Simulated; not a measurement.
# Nb2Cl2O4H4, a composed functional: a self-consistent calculation at fixed positions

Program: an electronic-structure code (development build), plane waves with its own PAW datasets. The cell is a known structure type with other elements put in, then strained and with its atoms displaced. It was generated, and needn't be a real material.

## Input

Lengths are in Å, energies in eV and positions fractional. Keys for the starting density, mixing and convergence are left out.

```yaml
crystal:
  lattice:
    - [6.078263, 0.19642, 0.171868]
    - [0.112188, 3.343821, 0.016787]
    - [-1.534003, -0.02522, 5.755204]
  atoms:
    - { symbol: Nb, position: [0.285228, 0.241434, 0.10968] }
    - { symbol: Nb, position: [0.721454, 0.744967, 0.896476] }
    - { symbol: Cl, position: [0.226946, 0.754521, 0.419867] }
    - { symbol: Cl, position: [0.771453, 0.253491, 0.576806] }
    - { symbol: O, position: [0.104954, 0.746733, 0.905526] }
    - { symbol: O, position: [0.888581, 0.246377, 0.09212] }
    - { symbol: H, position: [0.13275, 0.752238, 0.769312] }
    - { symbol: H, position: [0.872396, 0.260597, 0.233005] }
    - { symbol: O, position: [0.539287, 0.741124, 0.158067] }
    - { symbol: O, position: [0.454676, 0.247933, 0.838009] }
    - { symbol: H, position: [0.645338, 0.754213, 0.301437] }
    - { symbol: H, position: [0.346126, 0.249993, 0.700018] }
kpoints:
  mp_grid: { grid: [3, 5, 3], shift: [0.0, 0.0, 0.5] }
magnetization:
  spin_polarized: false
scf:
  occupations: { method: gaussian, width: 0.017 }
  lower_state_search: "off"
hamiltonian:
  pseudopotentials: { kind: paw }
  xc: { exchange: { pbe: 0.23, rpbe: 0.77 }, correlation: pbe }
basis:
  ecutwfc: 420
```

## Result

- Free energy: -13620.4736 eV per cell, -1135.0395 eV per atom (its zero depends on the PAW datasets)
- Energy extrapolated to zero smearing: -13620.4730 eV per cell
- Valence electrons: 68
- k-points at the start of the run: 23
- Spin: not polarised

Electrons near each atom are the smooth valence density's integral over a sphere (radii in Å: Nb 1.40, Cl 1.28, O 0.95, H 0.66). The spheres may overlap, only waves up to 11 Å⁻¹ are summed, and the values aren't ionic charges.

| Atom | Electrons |
|---|---|
| Nb 1 | 11.41 |
| Nb 2 | 11.42 |
| Cl 3 | 6.34 |
| Cl 4 | 6.33 |
| O 5 | 6.01 |
| O 6 | 6.02 |
| H 7 | 1.37 |
| H 8 | 1.37 |
| O 9 | 5.96 |
| O 10 | 5.96 |
| H 11 | 1.11 |
| H 12 | 1.17 |

Long-wave Fourier components of the smooth valence density, as its integral over the cell times exp(-iG·r), in electrons:

| h k l | d, Å | Re | Im |
|---|---|---|---|
| 1 0 0 | 5.908 | -4.53 | 0.03 |
| 0 0 1 | 5.796 | 21.2 | -0.28 |
| 1 0 -1 | 4.715 | 6.00 | -0.07 |
| 1 0 1 | 3.730 | -8.59 | 0.59 |
| 0 1 0 | 3.338 | 0.00 | -0.02 |
| 1 1 0 | 2.992 | -2.90 | -0.36 |
| 2 0 0 | 2.954 | -9.63 | 0.81 |
| 2 0 -1 | 2.917 | -1.78 | 0.45 |
| 0 1 1 | 2.902 | -2.41 | -0.03 |
| 0 0 2 | 2.898 | 4.54 | -0.08 |
| 0 1 -1 | 2.884 | 2.40 | 0.49 |
| 1 0 -2 | 2.877 | 5.87 | 0.30 |
| 1 -1 0 | 2.828 | 3.07 | -1.04 |
| 1 1 -1 | 2.787 | -1.55 | 0.23 |

This state isn't known to be the ground state.
